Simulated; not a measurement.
# Ge3Ir3Mn3, PBEsol: a self-consistent calculation at fixed positions

Program: an electronic-structure code (development build), plane waves with its own PAW datasets. The cell is a known structure type with other elements put in, at an estimated volume. It was generated, and needn't be a real material.

## Input

Lengths are in Å, energies in eV and positions fractional. Keys for the starting density, mixing and convergence are left out.

```yaml
crystal:
  lattice:
    - [3.30357, 5.721949, 0.0]
    - [-3.30357, 5.721949, 0.0]
    - [0.0, 0.0, 3.559834]
  atoms:
    - { symbol: Ge, position: [0.3333, 0.3334, 0.0] }
    - { symbol: Ge, position: [0.6667, 0.6666, 0.0] }
    - { symbol: Ge, position: [0.0, 0.0, 0.5] }
    - { symbol: Ir, position: [0.2589, 0.7411, 0.0] }
    - { symbol: Ir, position: [0.7411, 0.0, 0.0] }
    - { symbol: Ir, position: [0.0, 0.2589, 0.0] }
    - { symbol: Mn, position: [0.5914, 0.4086, 0.5] }
    - { symbol: Mn, position: [0.4086, 0.0, 0.5] }
    - { symbol: Mn, position: [0.0, 0.5914, 0.5] }
kpoints:
  mp_grid: { grid: [3, 3, 5], shift: [0.0, 0.0, 0.5] }
magnetization:
  spin_polarized: false
scf:
  occupations: { method: fermi_dirac, width: 0.0483 }
  lower_state_search: "off"
hamiltonian:
  pseudopotentials: { kind: paw }
  xc: pbesol
basis:
  ecutwfc: 420
```

## Result

- Free energy: -59761.5340 eV per cell, -6640.1704 eV per atom (its zero depends on the PAW datasets)
- Energy extrapolated to zero smearing: -59761.4496 eV per cell
- Valence electrons: 138
- k-points at the start of the run: 12
- Spin: not polarised

Electrons near each atom are the smooth valence density's integral over a sphere (radii in Å: Ge 1.40, Ir 1.40, Mn 1.40). The spheres may overlap, only waves up to 11 Å⁻¹ are summed, and the values aren't ionic charges.

| Atom | Electrons |
|---|---|
| Ge 1 | 13.36 |
| Ge 2 | 13.36 |
| Ge 3 | 13.77 |
| Ir 4 | 16.12 |
| Ir 5 | 16.12 |
| Ir 6 | 16.12 |
| Mn 7 | 14.33 |
| Mn 8 | 14.33 |
| Mn 9 | 14.33 |

Long-wave Fourier components of the smooth valence density, as the integral over the cell of the density times exp(-iG·r), in electrons:

| h k l | d, Å | Re | Im |
|---|---|---|---|
| 0 1 0 | 5.722 | 3.80 | 0.00 |
| 1 0 0 | 5.722 | 3.81 | 0.00 |
| 1 1 0 | 5.722 | 3.81 | 0.00 |
| 0 0 1 | 3.560 | 10.8 | 0.00 |
| 1 2 0 | 3.304 | 4.46 | 0.97 |
| 1 -1 0 | 3.304 | 4.46 | 0.97 |
| 2 1 0 | 3.304 | 4.46 | -0.97 |
| 0 1 1 | 3.023 | -3.47 | 0.00 |
| 0 1 -1 | 3.023 | -3.47 | 0.00 |
| 1 0 1 | 3.023 | -3.46 | 0.00 |
| 1 0 -1 | 3.023 | -3.46 | 0.00 |
| 1 1 1 | 3.023 | -3.46 | 0.00 |
| 1 1 -1 | 3.023 | -3.46 | 0.00 |
| 0 2 0 | 2.861 | 8.93 | 0.00 |

This state isn't known to be the ground state. Spin polarisation was switched off, and a magnetic state may lie much lower.
